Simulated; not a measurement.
# La2In, a composed functional: a self-consistent calculation at fixed positions

Program: an electronic-structure code (development build), plane waves with its own PAW datasets. The cell is a crystal's, with a point defect. It was generated, and needn't be a real material.

## Input

Lengths are in Å, energies in eV and positions fractional. Keys for the starting density, mixing and convergence are left out.

```yaml
crystal:
  lattice:
    - [0.064488, 3.62164, 3.810406]
    - [4.011549, -0.106005, 3.980899]
    - [4.012034, 3.792619, -0.10649]
  atoms:
    - { symbol: La, position: [0.768317, 0.719043, 0.769566] }
    - { symbol: La, position: [0.225359, 0.243451, 0.227646] }
    - { symbol: In, position: [0.985528, 0.012034, 0.989006] }
kpoints:
  mp_grid: { grid: [3, 2, 2], shift: [0, 0, 0] }
magnetization:
  spin_polarized: false
scf:
  occupations: { method: fermi_dirac }
hamiltonian:
  pseudopotentials: { kind: paw }
  xc:
    exchange: pbe
    correlation: pbe
    exx: { coeff: 0.195, omega: 0.284 }
basis:
  ecutwfc: 420
```

## Result

The hybrid ran on the mesh above. Its free energy and density were then corrected to a 4×4×4 mesh, by adding the change that a PBE run showed between the two meshes.

- Free energy: -18108.4922 eV per cell, -6036.1641 eV per atom (its zero depends on the PAW datasets)
- Valence electrons: 35
- k-points at the start of the run: 8
- Spin: not polarised

Electrons near each atom are the smooth valence density's integral over a sphere (radii in Å: La 1.40, In 1.40). The spheres may overlap, only waves up to 11 Å⁻¹ are summed, and the values aren't ionic charges.

| Atom | Electrons |
|---|---|
| La 1 | 8.14 |
| La 2 | 8.14 |
| In 3 | 11.61 |

Long-wave Fourier components of the smooth valence density, as its integral over the cell times exp(-iG·r), in electrons:

| h k l | d, Å | Re | Im |
|---|---|---|---|
| 0 0 1 | 4.605 | 11.9 | 0.72 |
| 0 1 0 | 4.600 | 9.11 | -0.91 |
| 1 1 1 | 4.431 | 7.47 | 0.47 |
| 1 0 0 | 4.335 | 11.5 | 0.94 |
| 0 1 1 | 3.979 | -2.04 | -1.53 |
| 1 1 0 | 3.941 | -1.95 | -1.43 |
| 1 0 1 | 3.752 | -1.41 | 1.15 |
| 1 2 1 | 2.824 | 13.8 | 1.89 |
| 0 1 -1 | 2.821 | 13.9 | -0.29 |
| 1 0 -1 | 2.776 | 14.0 | 0.24 |
| 1 1 2 | 2.754 | 13.2 | 2.03 |
| 1 -1 0 | 2.706 | 13.1 | 0.51 |
| 2 1 1 | 2.625 | 12.2 | 2.10 |
| 1 2 0 | 2.425 | 5.99 | -0.35 |

This state isn't known to be the ground state.
